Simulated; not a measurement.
# Nb6C5, PBE: a self-consistent calculation at fixed positions

Program: an electronic-structure code (development build), plane waves with its own PAW datasets. The cell matches entry 1536531 of the Crystallography Open Database, at 1.001 times its volume per atom.

## Input

Lengths are in Å, energies in eV and positions fractional. Keys for the starting density, mixing and convergence are left out.

```yaml
crystal:
  lattice:
    - [5.448464, 0.0, 0.0]
    - [2.724232, -4.718768, 0.0]
    - [1.816048, 0.0, -5.136901]
  atoms:
    - { symbol: Nb, position: [0.9133, 0.6564, 0.2532] }
    - { symbol: Nb, position: [0.4303, 0.6564, 0.7468] }
    - { symbol: Nb, position: [0.0867, 0.3436, 0.7468] }
    - { symbol: Nb, position: [0.5697, 0.3436, 0.2532] }
    - { symbol: C, position: [0.1667, 0.6666, 0.5] }
    - { symbol: C, position: [0.8333, 0.3334, 0.5] }
    - { symbol: C, position: [0.3333, 0.3334, 0.0] }
    - { symbol: C, position: [0.6667, 0.6666, 0.0] }
    - { symbol: Nb, position: [0.2554, 0.0, 0.2628] }
    - { symbol: Nb, position: [0.7446, 0.0, 0.7372] }
    - { symbol: C, position: [0.5, 0.0, 0.5] }
kpoints:
  mp_grid: { grid: [4, 4, 4], shift: [0.0, 0.0, 0.0] }
magnetization:
  spin_polarized: false
scf:
  occupations: { method: fermi_dirac }
  lower_state_search: "off"
hamiltonian:
  pseudopotentials: { kind: paw }
  xc: pbe
basis:
  ecutwfc: 420
```

## Result

- Free energy: -28575.1901 eV per cell, -2597.7446 eV per atom (its zero depends on the PAW datasets)
- Energy extrapolated to zero smearing: -28575.1249 eV per cell
- Valence electrons: 98
- k-points at the start of the run: 24
- Spin: not polarised

Electrons near each atom are the smooth valence density's integral over a sphere (radii in Å: Nb 1.40, C 1.06). The spheres may overlap, only waves up to 11 Å⁻¹ are summed, and the values aren't ionic charges.

| Atom | Electrons |
|---|---|
| Nb 1 | 11.70 |
| Nb 2 | 11.70 |
| Nb 3 | 11.70 |
| Nb 4 | 11.70 |
| C 5 | 4.05 |
| C 6 | 4.05 |
| C 7 | 4.02 |
| C 8 | 4.02 |
| Nb 9 | 11.69 |
| Nb 10 | 11.69 |
| C 11 | 4.06 |

Long-wave Fourier components of the smooth valence density, as its integral over the cell times exp(-iG·r), in electrons:

| h k l | d, Å | Re | Im |
|---|---|---|---|
| 0 0 1 | 5.137 | -5.79 | 0.00 |
| 0 1 0 | 4.719 | -5.42 | 0.00 |
| 1 0 0 | 4.512 | -4.79 | 0.00 |
| 1 1 0 | 4.512 | -4.79 | 0.00 |
| 1 0 1 | 4.024 | -3.86 | 0.00 |
| 1 1 1 | 4.024 | -3.86 | 0.00 |
| 0 1 1 | 3.475 | -3.62 | 0.00 |
| 0 1 -1 | 3.475 | -3.62 | 0.00 |
| 1 0 -1 | 2.984 | -1.56 | 0.00 |
| 1 1 -1 | 2.984 | -1.56 | 0.00 |
| 1 2 0 | 2.683 | -1.18 | 0.00 |
| 1 -1 0 | 2.683 | -1.18 | 0.00 |
| 2 1 1 | 2.683 | -2.37 | 0.00 |
| 1 0 2 | 2.580 | 0.40 | 0.00 |

This state isn't known to be the ground state.
